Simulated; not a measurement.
# W3Al6, a composed functional: a self-consistent calculation at fixed positions

Program: an electronic-structure code (development build), plane waves with its own PAW datasets. The cell is a slab in vacuum. It was generated, and needn't be a real material.

## Input

Lengths are in Å, energies in eV and positions fractional. Keys for the starting density, mixing and convergence are left out.

```yaml
crystal:
  lattice:
    - [4.785372, 0.0, 0.0]
    - [-2.3618, 7.975931, 0.0]
    - [0.0, 0.0, 19.69323358]
  atoms:
    - { symbol: W, position: [0.453421, 0.170101, 0.43767393] }
    - { symbol: W, position: [0.135415, 0.107148, 0.56837967] }
    - { symbol: W, position: [0.72167, 0.725236, 0.54204231] }
    - { symbol: Al, position: [0.025165, 0.307831, 0.48082934] }
    - { symbol: Al, position: [0.614143, 0.013797, 0.52405036] }
    - { symbol: Al, position: [0.634563, 0.538776, 0.43162033] }
    - { symbol: Al, position: [0.59082, 0.382556, 0.53810207] }
    - { symbol: Al, position: [0.083245, 0.912981, 0.45315322] }
    - { symbol: Al, position: [0.162834, 0.616432, 0.48857538] }
kpoints:
  mp_grid: { grid: [4, 3, 1], shift: [0.0, 0.0, 0.0] }
magnetization:
  spin_polarized: false
scf:
  occupations: { method: fermi_dirac }
  lower_state_search: "off"
hamiltonian:
  pseudopotentials: { kind: paw }
  xc: { exchange: rpw86, correlation: vwn5 }
efield:
  axis: 3
  dipole_correction: true
  amplitude: -0.261
basis:
  ecutwfc: 420
```

## Result

- Free energy: -34995.0344 eV per cell, -3888.3372 eV per atom (its zero depends on the PAW datasets)
- Energy extrapolated to zero smearing: -34994.8448 eV per cell
- Valence electrons: 60
- k-points at the start of the run: 7
- Spin: not polarised

Electrons near each atom are the smooth valence density's integral over a sphere (radii in Å: W 1.40, Al 1.40). The spheres may overlap, only waves up to 11 Å⁻¹ are summed, and the values aren't ionic charges.

| Atom | Electrons |
|---|---|
| W 1 | 12.50 |
| W 2 | 12.30 |
| W 3 | 12.31 |
| Al 4 | 2.38 |
| Al 5 | 2.53 |
| Al 6 | 2.13 |
| Al 7 | 2.31 |
| Al 8 | 2.35 |
| Al 9 | 2.22 |

Long-wave Fourier components of the smooth valence density, as its integral over the cell times exp(-iG·r), in electrons:

| h k l | d, Å | Re | Im |
|---|---|---|---|
| 0 0 1 | 19.693 | -55.3 | 2.69 |
| 0 0 2 | 9.847 | 42.9 | -4.95 |
| 0 1 0 | 7.976 | 11.7 | -7.11 |
| 0 1 1 | 7.393 | -13.8 | 7.70 |
| 0 1 -1 | 7.393 | -7.12 | 4.19 |
| 0 0 3 | 6.564 | -26.4 | 6.49 |
| 0 1 2 | 6.198 | 13.4 | -5.70 |
| 0 1 -2 | 6.198 | 0.87 | 0.01 |
| 0 1 3 | 5.069 | -11.1 | 1.80 |
| 0 1 -3 | 5.069 | 5.82 | -4.17 |
| 0 0 4 | 4.923 | 10.2 | -7.14 |
| 1 0 0 | 4.588 | -4.85 | 0.09 |
| 1 -1 0 | 4.579 | 17.8 | -12.6 |
| 1 0 1 | 4.469 | 3.68 | 4.74 |

This state isn't known to be the ground state.
